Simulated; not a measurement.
# Ba2Cl6Sb2, a composed functional: a self-consistent calculation at fixed positions

Program: an electronic-structure code (development build), plane waves with its own PAW datasets. The cell is a known structure type with other elements put in, then strained and with its atoms displaced. It was generated, and needn't be a real material.

## Input

Lengths are in Å, energies in eV and positions fractional. Keys for the starting density, mixing and convergence are left out.

```yaml
crystal:
  lattice:
    - [6.653091, 0.079346, 0.163285]
    - [3.239772, -7.418206, 0.210361]
    - [-0.153933, 0.11096, -6.034191]
  atoms:
    - { symbol: Ba, position: [0.887198, 0.275511, 0.748751] }
    - { symbol: Ba, position: [0.132601, 0.735424, 0.241617] }
    - { symbol: Cl, position: [0.299931, 0.024239, 0.032838] }
    - { symbol: Cl, position: [0.713932, 0.009017, 0.499613] }
    - { symbol: Cl, position: [0.708424, 0.016025, 0.002332] }
    - { symbol: Cl, position: [0.288407, 0.99551, 0.495608] }
    - { symbol: Cl, position: [0.240919, 0.505218, 0.755602] }
    - { symbol: Cl, position: [0.772435, 0.529113, 0.249136] }
    - { symbol: Sb, position: [0.578745, 0.869884, 0.767645] }
    - { symbol: Sb, position: [0.427524, 0.136587, 0.25771] }
kpoints:
  mp_grid: { grid: [2, 2, 2], shift: [0, 0, 0] }
magnetization:
  spin_polarized: false
scf:
  occupations: { method: fermi_dirac, width: 0.05 }
hamiltonian:
  pseudopotentials: { kind: paw }
  xc:
    exchange: pbe
    correlation: pbe
    exx: { coeff: 0.144, omega: 0.26 }
basis:
  ecutwfc: 420
```

## Result

The hybrid ran on the mesh above. Its free energy and density were then corrected to a 3×3×3 mesh, by adding the change that a PBE run showed between the two meshes.

- Free energy: -31358.7933 eV per cell, -3135.8793 eV per atom (its zero depends on the PAW datasets)
- Valence electrons: 92
- k-points at the start of the run: 8
- Spin: not polarised

Electrons near each atom are the smooth valence density's integral over a sphere (radii in Å: Ba 1.40, Cl 1.28, Sb 1.40). The spheres may overlap, only waves up to 11 Å⁻¹ are summed, and the values aren't ionic charges.

| Atom | Electrons |
|---|---|
| Ba 1 | 7.29 |
| Ba 2 | 7.30 |
| Cl 3 | 6.89 |
| Cl 4 | 6.53 |
| Cl 5 | 6.63 |
| Cl 6 | 6.53 |
| Cl 7 | 6.17 |
| Cl 8 | 6.17 |
| Sb 9 | 13.58 |
| Sb 10 | 14.10 |

Long-wave Fourier components of the smooth valence density, as its integral over the cell times exp(-iG·r), in electrons:

| h k l | d, Å | Re | Im |
|---|---|---|---|
| 0 1 0 | 7.452 | 28.2 | -0.62 |
| 1 0 0 | 6.126 | -17.3 | -0.13 |
| 0 0 1 | 6.026 | 1.16 | -1.47 |
| 1 1 0 | 6.014 | -23.2 | 1.07 |
| 0 1 -1 | 4.772 | 5.02 | 2.08 |
| 0 1 1 | 4.604 | -5.20 | -0.79 |
| 1 1 -1 | 4.392 | -7.49 | -0.56 |
| 1 0 -1 | 4.366 | 7.86 | -0.05 |
| 1 0 1 | 4.229 | -9.59 | 1.24 |
| 1 1 1 | 4.133 | 3.96 | 1.13 |
| 1 -1 0 | 4.028 | -18.6 | -0.12 |
| 1 2 0 | 3.932 | -18.1 | 1.89 |
| 0 2 0 | 3.726 | 15.0 | -3.72 |
| 1 2 -1 | 3.386 | -31.1 | 2.57 |

This state isn't known to be the ground state.
